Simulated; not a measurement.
# VLi15F16, PBE: a self-consistent calculation at fixed positions

Program: an electronic-structure code (development build), plane waves with its own PAW datasets. The cell is a crystal's, with a point defect. It was generated, and needn't be a real material.

## Input

Lengths are in Å, energies in eV and positions fractional. Keys for the starting density, mixing and convergence are left out.

```yaml
crystal:
  lattice:
    - [-3.99228227, 3.99228227, 3.99228227]
    - [3.99228227, -3.99228227, 3.99228227]
    - [3.99228227, 3.99228227, -3.99228227]
  atoms:
    - { symbol: V, position: [0.0, 0.0, 0.0], spin: 2.0 }
    - { symbol: Li, position: [0.0, 0.25, 0.75] }
    - { symbol: Li, position: [0.0, 0.5, 0.5] }
    - { symbol: Li, position: [0.0, 0.75, 0.25] }
    - { symbol: Li, position: [0.25, 0.0, 0.75] }
    - { symbol: Li, position: [0.25, 0.25, 0.5] }
    - { symbol: Li, position: [0.25, 0.5, 0.25] }
    - { symbol: Li, position: [0.25, 0.75, 0.0] }
    - { symbol: Li, position: [0.5, 0.0, 0.5] }
    - { symbol: Li, position: [0.5, 0.25, 0.25] }
    - { symbol: Li, position: [0.5, 0.5, 0.0] }
    - { symbol: Li, position: [0.5, 0.75, 0.75] }
    - { symbol: Li, position: [0.75, 0.0, 0.25] }
    - { symbol: Li, position: [0.75, 0.25, 0.0] }
    - { symbol: Li, position: [0.75, 0.5, 0.75] }
    - { symbol: Li, position: [0.75, 0.75, 0.5] }
    - { symbol: F, position: [0.5, 0.5, 0.5] }
    - { symbol: F, position: [0.5, 0.75, 0.25] }
    - { symbol: F, position: [0.5, 0.0, 0.0] }
    - { symbol: F, position: [0.5, 0.25, 0.75] }
    - { symbol: F, position: [0.75, 0.5, 0.25] }
    - { symbol: F, position: [0.742845908, 0.742845908, 0.0] }
    - { symbol: F, position: [0.742845908, 0.0, 0.742845908] }
    - { symbol: F, position: [0.75, 0.25, 0.5] }
    - { symbol: F, position: [0.0, 0.5, 0.0] }
    - { symbol: F, position: [0.0, 0.742845908, 0.742845908] }
    - { symbol: F, position: [0.0, 0.0, 0.5] }
    - { symbol: F, position: [0.0, 0.257154092, 0.257154092] }
    - { symbol: F, position: [0.25, 0.5, 0.75] }
    - { symbol: F, position: [0.25, 0.75, 0.5] }
    - { symbol: F, position: [0.257154092, 0.0, 0.257154092] }
    - { symbol: F, position: [0.257154092, 0.257154092, 0.0] }
kpoints:
  mp_grid: { grid: [3, 3, 3], shift: [0.5, 0.5, 0.5] }
magnetization:
  spin_polarized: true
scf:
  occupations: { method: fermi_dirac }
hamiltonian:
  pseudopotentials: { kind: paw }
  xc: pbe
basis:
  ecutwfc: 420
total_charge: 2
```

## Result

- Free energy: -18974.5330 eV per cell, -592.9542 eV per atom (its zero depends on the PAW datasets)
- Energy extrapolated to zero smearing: -18974.4375 eV per cell
- Valence electrons: 168
- k-points at the start of the run: 4
- Spin: collinear
- Total spin moment of the cell: about 2.0 μB

Electrons near each atom are the smooth valence density's integral over a sphere (radii in Å: V 1.40, Li 1.40, F 0.96). The spheres may overlap, only waves up to 11 Å⁻¹ are summed, and the values aren't ionic charges. The spin moments are the program's own, from other spheres that don't overlap.

| Atom | Electrons | Spin moment, μB |
|---|---|---|
| V 1 | 12.23 | 1.59 |
| Li 2 | 3.73 | 0.00 |
| Li 3 | 3.82 | 0.00 |
| Li 4 | 3.73 | 0.00 |
| Li 5 | 3.73 | 0.00 |
| Li 6 | 3.73 | 0.00 |
| Li 7 | 3.73 | 0.00 |
| Li 8 | 3.73 | 0.00 |
| Li 9 | 3.82 | 0.00 |
| Li 10 | 3.73 | 0.00 |
| Li 11 | 3.82 | 0.00 |
| Li 12 | 3.73 | 0.00 |
| Li 13 | 3.73 | 0.00 |
| Li 14 | 3.73 | 0.00 |
| Li 15 | 3.73 | 0.00 |
| Li 16 | 3.73 | 0.00 |
| F 17 | 6.75 | 0.00 |
| F 18 | 6.75 | 0.00 |
| F 19 | 6.75 | 0.00 |
| F 20 | 6.75 | 0.00 |
| F 21 | 6.75 | 0.00 |
| F 22 | 6.73 | 0.00 |
| F 23 | 6.73 | 0.00 |
| F 24 | 6.75 | 0.00 |
| F 25 | 6.75 | 0.00 |
| F 26 | 6.73 | 0.00 |
| F 27 | 6.75 | 0.00 |
| F 28 | 6.73 | 0.00 |
| F 29 | 6.75 | 0.00 |
| F 30 | 6.75 | 0.00 |
| F 31 | 6.73 | 0.00 |
| F 32 | 6.73 | 0.00 |

Long-wave Fourier components of the smooth valence density, as its integral over the cell times exp(-iG·r), in electrons:

| h k l | d, Å | Re | Im |
|---|---|---|---|
| 0 0 1 | 5.646 | 7.01 | 0.00 |
| 0 1 0 | 5.646 | 7.01 | 0.00 |
| 0 1 -1 | 5.646 | 7.01 | 0.00 |
| 1 0 0 | 5.646 | 7.01 | 0.00 |
| 1 0 -1 | 5.646 | 7.01 | 0.00 |
| 1 -1 0 | 5.646 | 7.01 | 0.00 |
| 1 1 -1 | 3.992 | 7.28 | 0.00 |
| 1 -1 1 | 3.992 | 7.28 | 0.00 |
| 1 -1 -1 | 3.992 | 7.28 | 0.00 |
| 1 1 0 | 3.260 | 5.93 | 0.00 |
| 0 2 -1 | 3.260 | 5.93 | 0.00 |
| 1 0 1 | 3.260 | 5.93 | 0.00 |
| 1 0 -2 | 3.260 | 5.93 | 0.00 |
| 1 1 -2 | 3.260 | 5.93 | 0.00 |

This state isn't known to be the ground state.
